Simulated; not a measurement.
# Pt2DySi2, a composed functional: a self-consistent calculation at fixed positions

Program: an electronic-structure code (development build), plane waves with its own PAW datasets. The cell is strained, with displaced atoms. It was generated, and needn't be a real material.

## Input

Lengths are in Å, energies in eV and positions fractional. Keys for the starting density, mixing and convergence are left out.

```yaml
crystal:
  lattice:
    - [-0.015353, 4.113096, -0.027218]
    - [4.185472, -0.015353, 0.032597]
    - [2.046551, 2.081026, -5.020632]
  atoms:
    - { symbol: Pt, position: [0.764781, 0.275089, 0.497266] }
    - { symbol: Pt, position: [0.270642, 0.753912, 0.494413] }
    - { symbol: Dy, position: [0.984911, 0.021578, 0.999304] }
    - { symbol: Si, position: [0.381072, 0.404116, 0.235634] }
    - { symbol: Si, position: [0.594799, 0.614357, 0.766655] }
kpoints:
  mp_grid: { grid: [5, 5, 4], shift: [0.0, 0.5, 0.0] }
magnetization:
  spin_polarized: false
scf:
  occupations: { method: fermi_dirac }
  lower_state_search: "off"
hamiltonian:
  pseudopotentials: { kind: paw }
  xc: { exchange: { b88: 0.72, pbe: 0.28 }, correlation: lyp }
basis:
  ecutwfc: 420
```

## Result

- Free energy: -36972.1578 eV per cell, -7394.4316 eV per atom (its zero depends on the PAW datasets)
- Energy extrapolated to zero smearing: -36971.7824 eV per cell
- Valence electrons: 64
- k-points at the start of the run: 51
- Spin: not polarised

Electrons near each atom are the smooth valence density's integral over a sphere (radii in Å: Pt 1.40, Dy 1.40, Si 1.40). The spheres may overlap, only waves up to 11 Å⁻¹ are summed, and the values aren't ionic charges.

| Atom | Electrons |
|---|---|
| Pt 1 | 17.25 |
| Pt 2 | 17.26 |
| Dy 3 | 17.92 |
| Si 4 | 3.90 |
| Si 5 | 3.85 |

Long-wave Fourier components of the smooth valence density, as its integral over the cell times exp(-iG·r), in electrons:

| h k l | d, Å | Re | Im |
|---|---|---|---|
| 0 0 1 | 5.023 | -12.7 | -0.71 |
| 0 1 0 | 3.884 | 9.92 | -1.68 |
| 0 1 1 | 3.842 | 14.0 | -1.90 |
| 1 0 1 | 3.824 | 12.3 | 1.26 |
| 1 0 0 | 3.789 | 11.2 | 1.23 |
| 1 -1 0 | 2.944 | -7.10 | 3.60 |
| 1 1 1 | 2.923 | -6.47 | 3.34 |
| 0 1 -1 | 2.634 | 13.2 | -1.77 |
| 1 0 2 | 2.613 | 12.2 | 1.24 |
| 0 1 2 | 2.595 | 10.5 | -1.43 |
| 1 0 -1 | 2.580 | 12.4 | 1.01 |
| 1 -1 1 | 2.562 | 29.4 | 2.71 |
| 1 1 0 | 2.528 | 29.0 | -4.10 |
| 1 1 2 | 2.525 | 28.8 | -3.08 |

A later search on this cell and these settings reached a state 1.0 meV per atom lower, so the state above isn't the ground state.
